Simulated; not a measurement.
# P6FeSn, r2SCAN: a self-consistent calculation at fixed positions

Program: an electronic-structure code (development build), plane waves with its own PAW datasets. The cell is a known structure type with other elements put in, then strained and with its atoms displaced. It was generated, and needn't be a real material.

## Input

Lengths are in Å, energies in eV and positions fractional. Keys for the starting density, mixing and convergence are left out.

```yaml
crystal:
  lattice:
    - [6.069329, -0.067729, -0.200725]
    - [-3.09332, 5.437294, 0.090164]
    - [-3.232762, 1.824533, 5.479536]
  atoms:
    - { symbol: P, position: [0.427484, 0.972427, 0.259278] }
    - { symbol: P, position: [0.028212, 0.192187, 0.252972] }
    - { symbol: P, position: [0.805891, 0.594407, 0.252254] }
    - { symbol: P, position: [0.59467, 0.018285, 0.76848] }
    - { symbol: P, position: [0.971909, 0.810401, 0.74915] }
    - { symbol: P, position: [0.195271, 0.421828, 0.741154] }
    - { symbol: Fe, position: [0.490692, 0.484503, 0.509981] }
    - { symbol: Sn, position: [0.011601, 0.005588, 0.006199] }
kpoints:
  mp_grid: { grid: [4, 4, 4], shift: [0.0, 0.5, 0.0] }
magnetization:
  spin_polarized: false
scf:
  occupations: { method: fermi_dirac, width: 0.0509 }
  lower_state_search: "off"
hamiltonian:
  pseudopotentials: { kind: paw }
  xc: r2scan
basis:
  ecutwfc: 500
```

## Result

- Free energy: -15065.7083 eV per cell, -1883.2135 eV per atom (its zero depends on the PAW datasets)
- Energy extrapolated to zero smearing: -15065.6724 eV per cell
- Valence electrons: 60
- k-points at the start of the run: 32
- Spin: not polarised

Electrons near each atom are the smooth valence density's integral over a sphere (radii in Å: P 1.39, Fe 1.40, Sn 1.40). The spheres may overlap, only waves up to 11 Å⁻¹ are summed, and the values aren't ionic charges.

| Atom | Electrons |
|---|---|
| P 1 | 4.25 |
| P 2 | 4.14 |
| P 3 | 4.14 |
| P 4 | 4.32 |
| P 5 | 4.09 |
| P 6 | 4.14 |
| Fe 7 | 15.06 |
| Sn 8 | 13.21 |

Long-wave Fourier components of the smooth valence density, as its integral over the cell times exp(-iG·r), in electrons:

| h k l | d, Å | Re | Im |
|---|---|---|---|
| 0 0 1 | 5.374 | -2.87 | 0.42 |
| 1 -1 -1 | 5.152 | 0.34 | -0.26 |
| 0 1 0 | 5.130 | 0.64 | -1.28 |
| 1 0 0 | 4.894 | 0.14 | -1.23 |
| 1 0 -1 | 4.515 | 22.1 | 1.50 |
| 0 1 1 | 4.478 | 22.7 | -0.39 |
| 1 -1 0 | 4.339 | 22.5 | -0.27 |
| 1 -1 -2 | 3.306 | 21.5 | 1.63 |
| 0 1 -1 | 3.238 | 21.6 | 2.01 |
| 1 -2 -1 | 3.127 | 15.3 | -0.83 |
| 1 0 1 | 3.105 | 20.7 | -0.59 |
| 1 1 0 | 3.066 | 14.8 | 1.17 |
| 2 -1 -1 | 3.029 | 14.8 | 0.58 |
| 1 0 -2 | 2.821 | -4.11 | -1.70 |

This state isn't known to be the ground state.
